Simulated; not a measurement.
# Br4Cd2, a composed functional: a self-consistent calculation at fixed positions

Program: an electronic-structure code (development build), plane waves with its own PAW datasets. The cell is strained, with displaced atoms. It was generated, and needn't be a real material.

## Input

Lengths are in Å, energies in eV and positions fractional. Keys for the starting density, mixing and convergence are left out.

```yaml
crystal:
  lattice:
    - [2.065711, 3.622653, 0.049394]
    - [-1.943093, 3.55186, -0.057711]
    - [0.337605, -0.015135, 12.665807]
  atoms:
    - { symbol: Br, position: [0.362484, 0.326634, 0.005551] }
    - { symbol: Br, position: [0.684633, 0.606735, 0.494493] }
    - { symbol: Cd, position: [0.323769, 0.334834, 0.370669] }
    - { symbol: Cd, position: [0.686831, 0.668419, 0.866018] }
    - { symbol: Br, position: [0.021325, 0.957399, 0.252463] }
    - { symbol: Br, position: [0.986348, 0.989291, 0.745996] }
kpoints:
  mp_grid: { grid: [5, 5, 2], shift: [0.5, 0.5, 0.0] }
magnetization:
  spin_polarized: false
scf:
  occupations: { method: fermi_dirac }
  lower_state_search: "off"
hamiltonian:
  pseudopotentials: { kind: paw }
  xc:
    exchange: { pbe: { weight: 1.0, kappa: 1.274, mu: 0.2572 } }
    correlation: lda
basis:
  ecutwfc: 420
```

## Result

- Free energy: -28094.8198 eV per cell, -4682.4700 eV per atom (its zero depends on the PAW datasets)
- Energy extrapolated to zero smearing: -28094.8198 eV per cell
- Valence electrons: 68
- k-points at the start of the run: 26
- Spin: not polarised

Electrons near each atom are the smooth valence density's integral over a sphere (radii in Å: Br 1.40, Cd 1.40). The spheres may overlap, only waves up to 11 Å⁻¹ are summed, and the values aren't ionic charges.

| Atom | Electrons |
|---|---|
| Br 1 | 6.08 |
| Br 2 | 6.13 |
| Cd 3 | 18.57 |
| Cd 4 | 18.52 |
| Br 5 | 6.14 |
| Br 6 | 6.12 |

Long-wave Fourier components of the smooth valence density, as its integral over the cell times exp(-iG·r), in electrons:

| h k l | d, Å | Re | Im |
|---|---|---|---|
| 0 0 1 | 12.652 | -0.68 | -0.10 |
| 0 0 2 | 6.326 | -2.93 | 35.5 |
| 0 0 3 | 4.217 | -0.27 | -2.03 |
| 1 1 0 | 3.586 | -12.1 | 1.69 |
| 1 0 0 | 3.548 | -8.81 | 0.86 |
| 1 0 1 | 3.458 | -20.6 | 12.5 |
| 1 1 -1 | 3.453 | -18.5 | -8.36 |
| 1 1 1 | 3.446 | 16.3 | -10.1 |
| 0 1 0 | 3.444 | -11.9 | 0.37 |
| 1 0 -1 | 3.377 | 19.7 | 11.2 |
| 0 1 -1 | 3.364 | 19.0 | 11.3 |
| 0 1 1 | 3.284 | -16.2 | 11.9 |
| 0 0 4 | 3.163 | -14.8 | -4.53 |
| 1 0 2 | 3.156 | -9.31 | -11.6 |

This state isn't known to be the ground state.
